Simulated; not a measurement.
# Mo2Te2Ni2, RPBE +U with spin-orbit coupling: a self-consistent calculation at fixed positions

Program: an electronic-structure code (development build), plane waves with its own PAW datasets. The cell is a known structure type with other elements put in, at an estimated volume. It was generated, and needn't be a real material.

## Input

Lengths are in Å, energies in eV and positions fractional. Keys for the starting density, mixing and convergence are left out.

```yaml
crystal:
  lattice:
    - [5.320759, 0.0, 0.0]
    - [0.0, 5.126731, 0.0]
    - [0.0, 0.0, 8.974011]
  atoms:
    - { symbol: Mo, position: [0.0, 0.0, 0.5498] }
    - { symbol: Mo, position: [0.5, 0.5, 0.4502] }
    - { symbol: Te, position: [0.0, 0.0, 0.0127] }
    - { symbol: Te, position: [0.5, 0.5, 0.9873] }
    - { symbol: Ni, position: [0.0, 0.5, 0.2725] }
    - { symbol: Ni, position: [0.5, 0.0, 0.7275] }
kpoints:
  mp_grid: { grid: [4, 4, 2], shift: [0.0, 0.0, 0.5] }
magnetization:
  noncollinear: true
  spin_orbit: true
scf:
  occupations: { method: fermi_dirac, width: 0.0109 }
hamiltonian:
  pseudopotentials: { kind: paw_fr }
  xc: rpbe
  hubbard:
    projectors: all-electron-ortho-atomic
    sites: [{ species: Mo, l: d, u_eff: 3.34 }]
    double_counting: amf
basis:
  ecutwfc: 420
```

## Result

- Free energy: -35589.4535 eV per cell, -5931.5756 eV per atom (its zero depends on the PAW datasets)
- Energy extrapolated to zero smearing: -35589.4515 eV per cell
- Valence electrons: 96
- k-points at the start of the run: 9
- Spin: spinor wavefunctions, with every site's spin moment under 0.01 μB

Electrons near each atom are the smooth valence density's integral over a sphere (radii in Å: Mo 1.40, Te 1.40, Ni 1.38). The spheres may overlap, only waves up to 11 Å⁻¹ are summed, and the values aren't ionic charges.

| Atom | Electrons |
|---|---|
| Mo 1 | 11.91 |
| Mo 2 | 11.91 |
| Te 3 | 13.80 |
| Te 4 | 13.80 |
| Ni 5 | 16.88 |
| Ni 6 | 16.88 |

Eigenvalues of the Hubbard occupation matrices (spin and orbital together):

- Mo 1 4d: 0.08 0.08 0.12 0.12 0.24 0.24 0.96 0.96 0.98 0.98
- Mo 2 4d: 0.08 0.08 0.12 0.12 0.24 0.24 0.96 0.96 0.98 0.98

Long-wave Fourier components of the smooth valence density, as its integral over the cell times exp(-iG·r), in electrons:

| h k l | d, Å | Re | Im |
|---|---|---|---|
| 0 0 1 | 8.974 | 0.27 | 0.00 |
| 1 0 1 | 4.577 | 0.00 | -26.8 |
| 1 0 -1 | 4.577 | 0.00 | 26.8 |
| 0 0 2 | 4.487 | 10.8 | 0.00 |
| 0 1 1 | 4.452 | 0.00 | 35.3 |
| 0 1 -1 | 4.452 | 0.00 | -35.3 |
| 1 1 0 | 3.692 | 10.4 | 0.00 |
| 1 -1 0 | 3.692 | 10.4 | 0.00 |
| 1 0 2 | 3.430 | 0.00 | -5.05 |
| 1 0 -2 | 3.430 | 0.00 | 5.05 |
| 1 1 1 | 3.414 | 8.52 | 0.00 |
| 1 1 -1 | 3.414 | 8.52 | 0.00 |
| 1 -1 1 | 3.414 | 8.52 | 0.00 |
| 1 -1 -1 | 3.414 | 8.52 | 0.00 |

This state isn't known to be the ground state.
